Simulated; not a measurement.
# Te6Cr2Si2, a composed functional: a self-consistent calculation at fixed positions

Program: an electronic-structure code (development build), plane waves with its own PAW datasets. The cell is a known structure type with other elements put in, then strained and with its atoms displaced. It was generated, and needn't be a real material.

## Input

Lengths are in Å, energies in eV and positions fractional. Keys for the starting density, mixing and convergence are left out.

```yaml
crystal:
  lattice:
    - [7.065529, -0.139511, 0.030842]
    - [-3.653584, 6.118212, -0.0786]
    - [-3.54217, 2.012894, 6.844674]
  atoms:
    - { symbol: Te, position: [0.90142, 0.717492, 0.722648] }
    - { symbol: Te, position: [0.291535, 0.446386, 0.753347] }
    - { symbol: Te, position: [0.545905, 0.075767, 0.768292] }
    - { symbol: Te, position: [0.07026, 0.284267, 0.232864] }
    - { symbol: Te, position: [0.728716, 0.54723, 0.252725] }
    - { symbol: Te, position: [0.473742, 0.906708, 0.261777] }
    - { symbol: Cr, position: [0.337353, 0.657223, 0.009938] }
    - { symbol: Cr, position: [0.683958, 0.372415, 0.999531] }
    - { symbol: Si, position: [0.036095, 0.922344, 0.156959] }
    - { symbol: Si, position: [0.926185, 0.029416, 0.811946] }
kpoints:
  mp_grid: { grid: [2, 2, 2], shift: [0, 0, 0] }
magnetization:
  spin_polarized: false
scf:
  occupations: { method: methfessel_paxton, width: 0.0101 }
hamiltonian:
  pseudopotentials: { kind: paw }
  xc:
    exchange: pbe
    correlation: pbe
    exx: { coeff: 0.196, omega: 0.323 }
basis:
  ecutwfc: 420
```

## Result

The hybrid ran on the mesh above. Its free energy and density were then corrected to a 3×3×3 mesh, by adding the change that a PBE run showed between the two meshes.

- Free energy: -49922.7608 eV per cell, -4992.2761 eV per atom (its zero depends on the PAW datasets)
- Valence electrons: 132
- k-points at the start of the run: 8
- Spin: not polarised

Electrons near each atom are the smooth valence density's integral over a sphere (radii in Å: Te 1.40, Cr 1.40, Si 1.40). The spheres may overlap, only waves up to 11 Å⁻¹ are summed, and the values aren't ionic charges.

| Atom | Electrons |
|---|---|
| Te 1 | 14.08 |
| Te 2 | 14.05 |
| Te 3 | 14.04 |
| Te 4 | 14.07 |
| Te 5 | 14.17 |
| Te 6 | 14.00 |
| Cr 7 | 13.01 |
| Cr 8 | 13.07 |
| Si 9 | 3.22 |
| Si 10 | 3.23 |

Long-wave Fourier components of the smooth valence density, as its integral over the cell times exp(-iG·r), in electrons:

| h k l | d, Å | Re | Im |
|---|---|---|---|
| 0 0 1 | 6.880 | 28.2 | -0.68 |
| 1 -1 -1 | 5.913 | -16.6 | -1.43 |
| 0 1 0 | 5.833 | -18.2 | 3.01 |
| 1 0 0 | 5.752 | -14.6 | 5.35 |
| 1 -1 0 | 5.360 | -9.44 | 2.27 |
| 1 0 -1 | 5.191 | -14.3 | 1.17 |
| 0 1 1 | 5.169 | -13.9 | -1.23 |
| 0 1 -1 | 3.965 | -9.44 | -4.27 |
| 1 -1 -2 | 3.933 | -4.93 | 2.20 |
| 1 0 1 | 3.904 | -5.07 | -2.51 |
| 1 -2 -1 | 3.561 | -9.51 | 4.66 |
| 2 -1 -1 | 3.531 | -2.74 | 0.69 |
| 1 -1 1 | 3.466 | -1.29 | 5.18 |
| 1 1 0 | 3.442 | -9.41 | -3.39 |

This state isn't known to be the ground state.
